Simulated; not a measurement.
# S8In4Mn2, PBE: a self-consistent calculation at fixed positions

Program: an electronic-structure code (development build), plane waves with its own PAW datasets. The cell is a crystal's, with a point defect. It was generated, and needn't be a real material.

## Input

Lengths are in Å, energies in eV and positions fractional. Keys for the starting density, mixing and convergence are left out.

```yaml
crystal:
  lattice:
    - [-0.026013, 5.404183, 5.462586]
    - [5.365924, -0.029318, 5.46589]
    - [5.337513, 5.379077, -0.000907]
  atoms:
    - { symbol: S, position: [0.626823, 0.617242, 0.623782] }
    - { symbol: In, position: [0.114276, 0.64572, 0.630672] }
    - { symbol: In, position: [0.63576, 0.633395, 0.107882] }
    - { symbol: In, position: [0.625508, 0.134522, 0.610666] }
    - { symbol: S, position: [0.387237, 0.370868, 0.393991] }
    - { symbol: In, position: [0.372696, 0.860466, 0.889103] }
    - { symbol: S, position: [0.373732, 0.360213, 0.854355] }
    - { symbol: S, position: [0.857231, 0.395157, 0.872401] }
    - { symbol: S, position: [0.854377, 0.364199, 0.397144] }
    - { symbol: S, position: [0.848508, 0.866583, 0.893562] }
    - { symbol: S, position: [0.402886, 0.841057, 0.37483] }
    - { symbol: S, position: [0.890649, 0.876102, 0.37859] }
    - { symbol: Mn, position: [0.01769, 0.00827, 0.9973] }
    - { symbol: Mn, position: [0.246709, 0.266583, 0.239801] }
kpoints:
  mp_grid: { grid: [3, 3, 3], shift: [0.5, 0.5, 0.0] }
magnetization:
  spin_polarized: false
scf:
  occupations: { method: fermi_dirac }
  lower_state_search: "off"
hamiltonian:
  pseudopotentials: { kind: paw }
  xc: pbe
basis:
  ecutwfc: 420
```

## Result

- Free energy: -37402.4825 eV per cell, -2671.6059 eV per atom (its zero depends on the PAW datasets)
- Energy extrapolated to zero smearing: -37402.2115 eV per cell
- Valence electrons: 130
- k-points at the start of the run: 14
- Spin: not polarised

Electrons near each atom are the smooth valence density's integral over a sphere (radii in Å: S 1.32, In 1.40, Mn 1.40). The spheres may overlap, only waves up to 11 Å⁻¹ are summed, and the values aren't ionic charges.

| Atom | Electrons |
|---|---|
| S 1 | 5.03 |
| In 2 | 11.38 |
| In 3 | 11.58 |
| In 4 | 11.55 |
| S 5 | 5.30 |
| In 6 | 11.74 |
| S 7 | 5.26 |
| S 8 | 5.24 |
| S 9 | 5.24 |
| S 10 | 5.32 |
| S 11 | 5.20 |
| S 12 | 5.24 |
| Mn 13 | 14.43 |
| Mn 14 | 14.03 |

Long-wave Fourier components of the smooth valence density, as its integral over the cell times exp(-iG·r), in electrons:

| h k l | d, Å | Re | Im |
|---|---|---|---|
| 0 1 0 | 6.272 | 4.62 | 3.62 |
| 1 0 0 | 6.267 | -2.70 | -5.23 |
| 0 0 1 | 6.228 | 7.51 | 3.15 |
| 1 1 1 | 6.227 | -5.14 | -14.6 |
| 1 1 0 | 5.465 | 1.52 | -1.01 |
| 1 0 1 | 5.406 | 0.29 | -2.45 |
| 0 1 1 | 5.364 | 0.06 | 12.4 |
| 0 1 -1 | 3.845 | 23.3 | 2.69 |
| 2 1 1 | 3.842 | 23.0 | -4.41 |
| 1 2 1 | 3.829 | 33.6 | -4.78 |
| 1 0 -1 | 3.827 | 12.5 | -2.59 |
| 1 -1 0 | 3.827 | 13.0 | -1.51 |
| 1 1 2 | 3.789 | 34.2 | -2.55 |
| 1 2 0 | 3.291 | 26.0 | 13.5 |

This state isn't known to be the ground state.
